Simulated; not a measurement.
# YGe2Al2, a composed functional: a self-consistent calculation at fixed positions

Program: an electronic-structure code (development build), plane waves with its own PAW datasets. The cell matches entry 1537030 of the Crystallography Open Database, at 1.017 times its volume per atom.

## Input

Lengths are in Å, energies in eV and positions fractional. Keys for the starting density, mixing and convergence are left out.

```yaml
crystal:
  lattice:
    - [4.229173, 0.0, 0.0]
    - [-2.114586, 3.662574, 0.0]
    - [0.0, 0.0, 6.737509]
  atoms:
    - { symbol: "Y", position: [0.0, 0.0, 0.0] }
    - { symbol: Ge, position: [0.3333, 0.6667, 0.2573] }
    - { symbol: Ge, position: [0.6667, 0.3333, 0.7427] }
    - { symbol: Al, position: [0.3333, 0.6667, 0.642] }
    - { symbol: Al, position: [0.6667, 0.3333, 0.358] }
kpoints:
  mp_grid: { grid: [5, 5, 3], shift: [0.0, 0.0, 0.5] }
magnetization:
  spin_polarized: false
scf:
  occupations: { method: fermi_dirac }
  lower_state_search: "off"
hamiltonian:
  pseudopotentials: { kind: paw }
  xc: { exchange: r2scan, correlation: pbe }
basis:
  ecutwfc: 500
```

## Result

- Free energy: -13547.4828 eV per cell, -2709.4966 eV per atom (its zero depends on the PAW datasets)
- Energy extrapolated to zero smearing: -13547.4611 eV per cell
- Valence electrons: 45
- k-points at the start of the run: 24
- Spin: not polarised

Electrons near each atom are the smooth valence density's integral over a sphere (radii in Å: Y 1.40, Ge 1.40, Al 1.40). The spheres may overlap, only waves up to 11 Å⁻¹ are summed, and the values aren't ionic charges.

| Atom | Electrons |
|---|---|
| Y 1 | 8.81 |
| Ge 2 | 13.31 |
| Ge 3 | 13.31 |
| Al 4 | 2.16 |
| Al 5 | 2.16 |

Long-wave Fourier components of the smooth valence density, as its integral over the cell times exp(-iG·r), in electrons:

| h k l | d, Å | Re | Im |
|---|---|---|---|
| 0 0 1 | 6.737 | 5.26 | 0.00 |
| 0 1 0 | 3.663 | -5.39 | 0.00 |
| 1 0 0 | 3.663 | -5.39 | 0.00 |
| 1 -1 0 | 3.663 | -5.40 | 0.00 |
| 0 0 2 | 3.369 | -15.2 | 0.00 |
| 0 1 1 | 3.218 | 23.2 | 0.00 |
| 0 1 -1 | 3.218 | -10.3 | 0.00 |
| 1 0 1 | 3.218 | -10.3 | 0.00 |
| 1 0 -1 | 3.218 | 23.2 | 0.00 |
| 1 -1 1 | 3.218 | 23.2 | 0.00 |
| 1 -1 -1 | 3.218 | -10.2 | 0.00 |
| 0 1 2 | 2.479 | 11.4 | 0.00 |
| 0 1 -2 | 2.479 | 13.9 | 0.00 |
| 1 0 2 | 2.479 | 13.9 | 0.00 |

This state isn't known to be the ground state.
